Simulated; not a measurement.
# La2Ni4, r2SCAN: a self-consistent calculation at fixed positions

Program: an electronic-structure code (development build), plane waves with its own PAW datasets. The cell is a known structure type with other elements put in, at an estimated volume. It was generated, and needn't be a real material.

## Input

Lengths are in Å, energies in eV and positions fractional. Keys for the starting density, mixing and convergence are left out.

```yaml
crystal:
  lattice:
    - [0.0, 3.742813, 3.742813]
    - [3.742813, 0.0, 3.742813]
    - [3.742813, 3.742813, 0.0]
  atoms:
    - { symbol: La, position: [0.0, 0.0, 0.0] }
    - { symbol: La, position: [0.25, 0.25, 0.25] }
    - { symbol: Ni, position: [0.625, 0.625, 0.625] }
    - { symbol: Ni, position: [0.125, 0.625, 0.625] }
    - { symbol: Ni, position: [0.625, 0.625, 0.125] }
    - { symbol: Ni, position: [0.625, 0.125, 0.625] }
kpoints:
  mp_grid: { grid: [4, 4, 4], shift: [0.0, 0.0, 0.0] }
magnetization:
  spin_polarized: false
scf:
  occupations: { method: fermi_dirac, width: 0.0557 }
  lower_state_search: "off"
hamiltonian:
  pseudopotentials: { kind: paw }
  xc: r2scan
basis:
  ecutwfc: 500
```

## Result

- Free energy: -35911.8943 eV per cell, -5985.3157 eV per atom (its zero depends on the PAW datasets)
- Energy extrapolated to zero smearing: -35911.8814 eV per cell
- Valence electrons: 94
- k-points at the start of the run: 8
- Spin: not polarised

Electrons near each atom are the smooth valence density's integral over a sphere (radii in Å: La 1.40, Ni 1.38). The spheres may overlap, only waves up to 11 Å⁻¹ are summed, and the values aren't ionic charges.

| Atom | Electrons |
|---|---|
| La 1 | 8.50 |
| La 2 | 8.50 |
| Ni 3 | 17.58 |
| Ni 4 | 17.58 |
| Ni 5 | 17.58 |
| Ni 6 | 17.58 |

Long-wave Fourier components of the smooth valence density, as its integral over the cell times exp(-iG·r), in electrons:

| h k l | d, Å | Re | Im |
|---|---|---|---|
| 0 0 1 | 4.322 | -15.7 | 15.7 |
| 0 1 0 | 4.322 | -15.7 | 15.7 |
| 1 0 0 | 4.322 | -15.7 | 15.7 |
| 1 1 1 | 4.322 | -15.7 | -15.7 |
| 0 1 -1 | 2.647 | 6.18 | 0.00 |
| 1 0 -1 | 2.647 | 6.18 | 0.00 |
| 1 1 2 | 2.647 | 6.18 | 0.00 |
| 1 2 1 | 2.647 | 6.18 | 0.00 |
| 1 -1 0 | 2.647 | 6.18 | 0.00 |
| 2 1 1 | 2.647 | 6.18 | 0.00 |
| 0 1 2 | 2.257 | 18.4 | 18.4 |
| 0 2 1 | 2.257 | 18.4 | 18.4 |
| 1 0 2 | 2.257 | 18.4 | 18.4 |
| 1 1 -1 | 2.257 | 18.4 | -18.4 |

This state isn't known to be the ground state.
